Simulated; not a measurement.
# S7P2Hg2, PBE: a self-consistent calculation at fixed positions

Program: an electronic-structure code (development build), plane waves with its own PAW datasets. The cell is disordered. It was generated, and needn't be a real material.

## Input

Lengths are in Å, energies in eV and positions fractional. Keys for the starting density, mixing and convergence are left out.

```yaml
crystal:
  lattice:
    - [7.29427, 0.097078, 1.061454]
    - [0.501415, 6.153288, 0.07286]
    - [-0.607001, -0.203788, 5.655799]
  atoms:
    - { symbol: S, position: [0.578611, 0.443917, 0.770856] }
    - { symbol: S, position: [0.408201, 0.407934, 0.305626] }
    - { symbol: S, position: [0.834162, 0.69656, 0.955755] }
    - { symbol: S, position: [0.656966, 0.70906, 0.397685] }
    - { symbol: P, position: [0.976287, 0.460174, 0.545111] }
    - { symbol: P, position: [0.789511, 0.082243, 0.587367] }
    - { symbol: Hg, position: [0.054951, 0.26853, 0.050859] }
    - { symbol: Hg, position: [0.227752, 0.703425, 0.842284] }
    - { symbol: S, position: [0.250685, 0.114891, 0.592337] }
    - { symbol: S, position: [0.059363, 0.836639, 0.313345] }
    - { symbol: S, position: [0.58382, 0.063092, 0.024945] }
kpoints:
  mp_grid: { grid: [3, 3, 3], shift: [0.5, 0.0, 0.0] }
magnetization:
  spin_polarized: false
scf:
  occupations: { method: fermi_dirac, width: 0.1437 }
  lower_state_search: "off"
hamiltonian:
  pseudopotentials: { kind: paw }
  xc: pbe
basis:
  ecutwfc: 420
```

## Result

- Free energy: -35443.5397 eV per cell, -3222.1400 eV per atom (its zero depends on the PAW datasets)
- Energy extrapolated to zero smearing: -35443.2654 eV per cell
- Valence electrons: 92
- k-points at the start of the run: 14
- Spin: not polarised

Electrons near each atom are the smooth valence density's integral over a sphere (radii in Å: S 1.32, P 1.39, Hg 1.40). The spheres may overlap, only waves up to 11 Å⁻¹ are summed, and the values aren't ionic charges.

| Atom | Electrons |
|---|---|
| S 1 | 4.90 |
| S 2 | 4.85 |
| S 3 | 4.92 |
| S 4 | 4.89 |
| P 5 | 3.86 |
| P 6 | 3.80 |
| Hg 7 | 18.40 |
| Hg 8 | 18.40 |
| S 9 | 4.90 |
| S 10 | 4.93 |
| S 11 | 4.85 |

Long-wave Fourier components of the smooth valence density, as the integral over the cell of the density times exp(-iG·r), in electrons:

| h k l | d, Å | Re | Im |
|---|---|---|---|
| 1 0 0 | 7.332 | 16.0 | -15.7 |
| 0 1 0 | 6.142 | -8.27 | 0.54 |
| 0 0 1 | 5.684 | 17.9 | 8.09 |
| 1 1 0 | 4.949 | 3.70 | -2.98 |
| 1 0 1 | 4.583 | 19.7 | -12.1 |
| 1 -1 0 | 4.500 | -3.40 | 9.74 |
| 1 0 -1 | 4.407 | 3.34 | -5.89 |
| 0 1 -1 | 4.250 | 8.44 | -0.43 |
| 0 1 1 | 4.098 | -14.5 | -7.87 |
| 1 1 -1 | 3.736 | 3.53 | -16.3 |
| 1 1 1 | 3.729 | -5.18 | 8.29 |
| 2 0 0 | 3.666 | -1.54 | -16.3 |
| 1 -1 1 | 3.620 | -4.99 | -2.30 |
| 1 -1 -1 | 3.443 | -11.6 | 26.4 |

This state isn't known to be the ground state.
